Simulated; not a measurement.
# F6CrHg, PBE: a self-consistent calculation at fixed positions

Program: an electronic-structure code (development build), plane waves with its own PAW datasets. The cell is strained, with displaced atoms. It was generated, and needn't be a real material.

## Input

Lengths are in Å, energies in eV and positions fractional. Keys for the starting density, mixing and convergence are left out.

```yaml
crystal:
  lattice:
    - [5.227213, -0.039958, 0.088491]
    - [-2.648211, 4.490575, -0.052407]
    - [0.105125, -2.989132, 4.76146]
  atoms:
    - { symbol: F, position: [0.239148, 0.86345, 0.791091] }
    - { symbol: F, position: [0.933507, 0.166272, 0.779851] }
    - { symbol: F, position: [0.623841, 0.540808, 0.782118] }
    - { symbol: F, position: [0.764887, 0.144673, 0.210766] }
    - { symbol: F, position: [0.085578, 0.832184, 0.214783] }
    - { symbol: F, position: [0.3906, 0.465091, 0.230682] }
    - { symbol: Cr, position: [0.998255, 0.010337, 0.998634] }
    - { symbol: Hg, position: [0.487769, 0.985665, 0.494727] }
kpoints:
  mp_grid: { grid: [4, 5, 4], shift: [0.5, 0.0, 0.5] }
magnetization:
  spin_polarized: false
scf:
  occupations: { method: fermi_dirac }
  lower_state_search: "off"
hamiltonian:
  pseudopotentials: { kind: paw }
  xc: pbe
total_charge: -1
basis:
  ecutwfc: 420
```

## Result

- Free energy: -22034.0426 eV per cell, -2754.2553 eV per atom (its zero depends on the PAW datasets)
- Energy extrapolated to zero smearing: -22033.8545 eV per cell
- Valence electrons: 77
- k-points at the start of the run: 40
- Spin: not polarised

Electrons near each atom are the smooth valence density's integral over a sphere (radii in Å: F 0.96, Cr 1.40, Hg 1.40). The spheres may overlap, only waves up to 11 Å⁻¹ are summed, and the values aren't ionic charges.

| Atom | Electrons |
|---|---|
| F 1 | 6.74 |
| F 2 | 6.71 |
| F 3 | 6.72 |
| F 4 | 6.74 |
| F 5 | 6.71 |
| F 6 | 6.73 |
| Cr 7 | 14.42 |
| Hg 8 | 18.58 |

Long-wave Fourier components of the smooth valence density, as its integral over the cell times exp(-iG·r), in electrons:

| h k l | d, Å | Re | Im |
|---|---|---|---|
| 0 0 1 | 4.754 | 3.18 | -0.49 |
| 1 0 0 | 4.309 | -1.60 | -1.33 |
| 1 -1 0 | 4.288 | -1.94 | 0.56 |
| 0 1 -1 | 4.269 | -1.56 | -1.76 |
| 1 -1 1 | 3.886 | 26.8 | 1.29 |
| 0 1 0 | 3.782 | 26.8 | 0.70 |
| 1 0 -1 | 3.748 | 27.6 | 0.13 |
| 1 0 1 | 2.828 | 20.1 | 2.11 |
| 0 1 -2 | 2.792 | 20.7 | 0.46 |
| 1 -1 -1 | 2.763 | 18.3 | -1.00 |
| 2 -1 0 | 2.612 | 4.30 | 2.20 |
| 1 -2 1 | 2.606 | 4.67 | 0.94 |
| 1 1 -1 | 2.572 | 4.90 | 1.46 |
| 1 -1 2 | 2.450 | -3.83 | 1.06 |

This state isn't known to be the ground state.
